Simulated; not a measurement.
# Na4Tl4, HSE06: a self-consistent calculation at fixed positions

Program: an electronic-structure code (development build), plane waves with its own PAW datasets. The cell is strained, with displaced atoms. It was generated, and needn't be a real material.

## Input

Lengths are in Å, energies in eV and positions fractional. Keys for the starting density, mixing and convergence are left out.

```yaml
crystal:
  lattice:
    - [-3.789162, 7.481229, 3.695413]
    - [3.777578, -0.045556, 3.77494]
    - [3.760977, 3.740999, -0.028955]
  atoms:
    - { symbol: Na, position: [0.04213, 0.156205, 0.137835] }
    - { symbol: Na, position: [0.523917, 0.664906, 0.146176] }
    - { symbol: Na, position: [0.471733, 0.357907, 0.814179] }
    - { symbol: Na, position: [0.915557, 0.830021, 0.878283] }
    - { symbol: Tl, position: [0.220538, 0.581412, 0.339435] }
    - { symbol: Tl, position: [0.671415, 0.013963, 0.429731] }
    - { symbol: Tl, position: [0.294525, 0.933786, 0.571261] }
    - { symbol: Tl, position: [0.806195, 0.412491, 0.627605] }
kpoints:
  mp_grid: { grid: [1, 3, 3], shift: [0, 0, 0] }
magnetization:
  spin_polarized: false
scf:
  occupations: { method: fermi_dirac }
hamiltonian:
  pseudopotentials: { kind: paw }
  xc: hse06
basis:
  ecutwfc: 420
```

## Result

The hybrid ran on the mesh above. Its free energy and density were then corrected to a 2×4×4 mesh, by adding the change that a PBE run showed between the two meshes.

- Free energy: -51737.1039 eV per cell, -6467.1380 eV per atom (its zero depends on the PAW datasets)
- Valence electrons: 88
- k-points at the start of the run: 5
- Spin: not polarised

Electrons near each atom are the smooth valence density's integral over a sphere (radii in Å: Na 1.40, Tl 1.40). The spheres may overlap, only waves up to 11 Å⁻¹ are summed, and the values aren't ionic charges.

| Atom | Electrons |
|---|---|
| Na 1 | 8.24 |
| Na 2 | 8.38 |
| Na 3 | 8.31 |
| Na 4 | 8.27 |
| Tl 5 | 11.33 |
| Tl 6 | 11.30 |
| Tl 7 | 11.31 |
| Tl 8 | 11.30 |

Long-wave Fourier components of the smooth valence density, as its integral over the cell times exp(-iG·r), in electrons:

| h k l | d, Å | Re | Im |
|---|---|---|---|
| 1 0 0 | 8.650 | -3.87 | 0.38 |
| 0 1 0 | 4.573 | 1.04 | 3.69 |
| 1 0 1 | 4.543 | -3.69 | 0.82 |
| 0 1 1 | 4.535 | 1.50 | -0.46 |
| 1 -1 0 | 4.386 | -2.21 | 4.04 |
| 0 0 1 | 4.361 | -10.9 | -0.73 |
| 2 0 0 | 4.325 | -4.77 | 3.00 |
| 1 1 1 | 4.316 | 3.54 | 1.45 |
| 1 -1 -1 | 3.772 | -0.55 | 0.60 |
| 1 1 0 | 3.769 | 10.4 | -0.89 |
| 2 0 1 | 3.752 | 10.1 | 1.40 |
| 2 -1 0 | 3.474 | 1.37 | 0.01 |
| 1 0 -1 | 3.461 | 12.1 | 1.49 |
| 2 1 1 | 3.420 | -3.47 | 1.38 |

This state isn't known to be the ground state.
